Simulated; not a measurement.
# MnNaO2, HSE06: a self-consistent calculation at fixed positions

Program: an electronic-structure code (development build), plane waves with its own PAW datasets. The cell is a known structure type with other elements put in, at an estimated volume. It was generated, and needn't be a real material.

## Input

Lengths are in Å, energies in eV and positions fractional. Keys for the starting density, mixing and convergence are left out.

```yaml
crystal:
  lattice:
    - [1.506232, 2.60887, 0.0]
    - [-1.506232, 2.60887, 0.0]
    - [0.0, -1.739243, 5.486819]
  atoms:
    - { symbol: Mn, position: [0.5, 0.5, 0.5], spin: 4.5 }
    - { symbol: Na, position: [0.0, 0.0, 0.0] }
    - { symbol: O, position: [0.235, 0.235, 0.705] }
    - { symbol: O, position: [0.765, 0.765, 0.295] }
kpoints:
  mp_grid: { grid: [7, 7, 4], shift: [0, 0, 0] }
magnetization:
  spin_polarized: true
scf:
  occupations: { method: gaussian, width: 0.0915 }
hamiltonian:
  pseudopotentials: { kind: paw }
  xc: hse06
basis:
  ecutwfc: 420
```

## Result

- Free energy: -6520.9293 eV per cell, -1630.2323 eV per atom (its zero depends on the PAW datasets)
- Energy extrapolated to zero smearing: -6520.9293 eV per cell
- Valence electrons: 36
- k-points at the start of the run: 60
- Spin: collinear
- Total spin moment of the cell: about 4.0 μB

Electrons near each atom are the smooth valence density's integral over a sphere (radii in Å: Mn 1.40, Na 1.40, O 0.95). The spheres may overlap, only waves up to 11 Å⁻¹ are summed, and the values aren't ionic charges. The spin moments are the program's own, from other spheres that don't overlap.

| Atom | Electrons | Spin moment, μB |
|---|---|---|
| Mn 1 | 14.59 | 3.52 |
| Na 2 | 8.50 | 0.00 |
| O 3 | 5.72 | 0.04 |
| O 4 | 5.72 | 0.04 |

Long-wave Fourier components of the smooth valence density, as the integral over the cell of the density times exp(-iG·r), in electrons:

| h k l | d, Å | Re | Im |
|---|---|---|---|
| 0 0 1 | 5.487 | -8.16 | 0.00 |
| 0 0 2 | 2.743 | 8.84 | 0.00 |
| 1 1 -1 | 2.577 | -2.23 | 0.00 |
| 0 1 0 | 2.577 | -2.26 | 0.00 |
| 1 0 0 | 2.577 | -2.26 | 0.00 |
| 1 1 0 | 2.487 | 7.46 | 0.00 |
| 0 1 -1 | 2.487 | 7.46 | 0.00 |
| 1 0 -1 | 2.487 | 7.46 | 0.00 |
| 0 1 1 | 2.203 | 20.4 | 0.00 |
| 1 0 1 | 2.203 | 20.4 | 0.00 |
| 1 1 -2 | 2.203 | 20.2 | 0.00 |
| 0 1 -2 | 2.045 | 0.59 | 0.00 |
| 1 0 -2 | 2.045 | 0.59 | 0.00 |
| 1 1 1 | 2.045 | 0.55 | 0.00 |

This state isn't known to be the ground state.
